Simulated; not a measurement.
# N2O8Cr2, a composed functional: a self-consistent calculation at fixed positions

Program: an electronic-structure code (development build), plane waves with its own PAW datasets. The cell is a known structure type with other elements put in, at an estimated volume. It was generated, and needn't be a real material.

## Input

Lengths are in Å, energies in eV and positions fractional. Keys for the starting density, mixing and convergence are left out.

```yaml
crystal:
  lattice:
    - [-3.22023476, 3.22023476, 2.8305277]
    - [3.22023476, -3.22023476, 2.8305277]
    - [3.22023476, 3.22023476, -2.8305277]
  atoms:
    - { symbol: "N", position: [0.875, 0.125, 0.75] }
    - { symbol: "N", position: [0.125, 0.875, 0.25] }
    - { symbol: O, position: [0.634, 0.197, 0.437] }
    - { symbol: O, position: [0.197, 0.26, 0.563] }
    - { symbol: O, position: [0.26, 0.197, 0.063] }
    - { symbol: O, position: [0.197, 0.634, 0.937] }
    - { symbol: O, position: [0.366, 0.803, 0.563] }
    - { symbol: O, position: [0.803, 0.366, 0.063] }
    - { symbol: O, position: [0.74, 0.803, 0.937] }
    - { symbol: O, position: [0.803, 0.74, 0.437] }
    - { symbol: Cr, position: [0.625, 0.375, 0.25] }
    - { symbol: Cr, position: [0.375, 0.625, 0.75] }
kpoints:
  mp_grid: { grid: [4, 4, 4], shift: [0.5, 0.5, 0.5] }
magnetization:
  spin_polarized: false
scf:
  occupations: { method: fermi_dirac }
  lower_state_search: "off"
hamiltonian:
  pseudopotentials: { kind: paw }
  xc: { exchange: r2scan, correlation: pbesol }
basis:
  ecutwfc: 500
```

## Result

- Free energy: -12078.0115 eV per cell, -1006.5010 eV per atom (its zero depends on the PAW datasets)
- Energy extrapolated to zero smearing: -12077.9594 eV per cell
- Valence electrons: 86
- k-points at the start of the run: 11
- Spin: not polarised

Electrons near each atom are the smooth valence density's integral over a sphere (radii in Å: N 1.02, O 0.95, Cr 1.40). The spheres may overlap, only waves up to 11 Å⁻¹ are summed, and the values aren't ionic charges.

| Atom | Electrons |
|---|---|
| N 1 | 3.98 |
| N 2 | 3.98 |
| O 3 | 5.75 |
| O 4 | 5.75 |
| O 5 | 5.75 |
| O 6 | 5.75 |
| O 7 | 5.75 |
| O 8 | 5.75 |
| O 9 | 5.75 |
| O 10 | 5.75 |
| Cr 11 | 18.19 |
| Cr 12 | 18.19 |

Long-wave Fourier components of the smooth valence density, as its integral over the cell times exp(-iG·r), in electrons:

| h k l | d, Å | Re | Im |
|---|---|---|---|
| 0 1 0 | 4.252 | -10.9 | 0.00 |
| 0 1 -1 | 4.252 | 10.9 | 0.00 |
| 1 0 0 | 4.252 | -10.9 | 0.00 |
| 1 0 -1 | 4.252 | -10.9 | 0.00 |
| 1 -1 1 | 3.220 | -30.9 | 0.00 |
| 1 -1 -1 | 3.220 | 30.9 | 0.00 |
| 0 1 1 | 2.567 | -17.4 | 0.00 |
| 0 1 -2 | 2.567 | 17.4 | 0.00 |
| 1 0 1 | 2.567 | 17.4 | 0.00 |
| 1 0 -2 | 2.567 | 17.4 | 0.00 |
| 1 -2 0 | 2.567 | 17.4 | 0.00 |
| 1 -2 1 | 2.567 | 17.4 | 0.00 |
| 2 -1 0 | 2.567 | 17.4 | 0.00 |
| 2 -1 -1 | 2.567 | -17.4 | 0.00 |

This state isn't known to be the ground state.
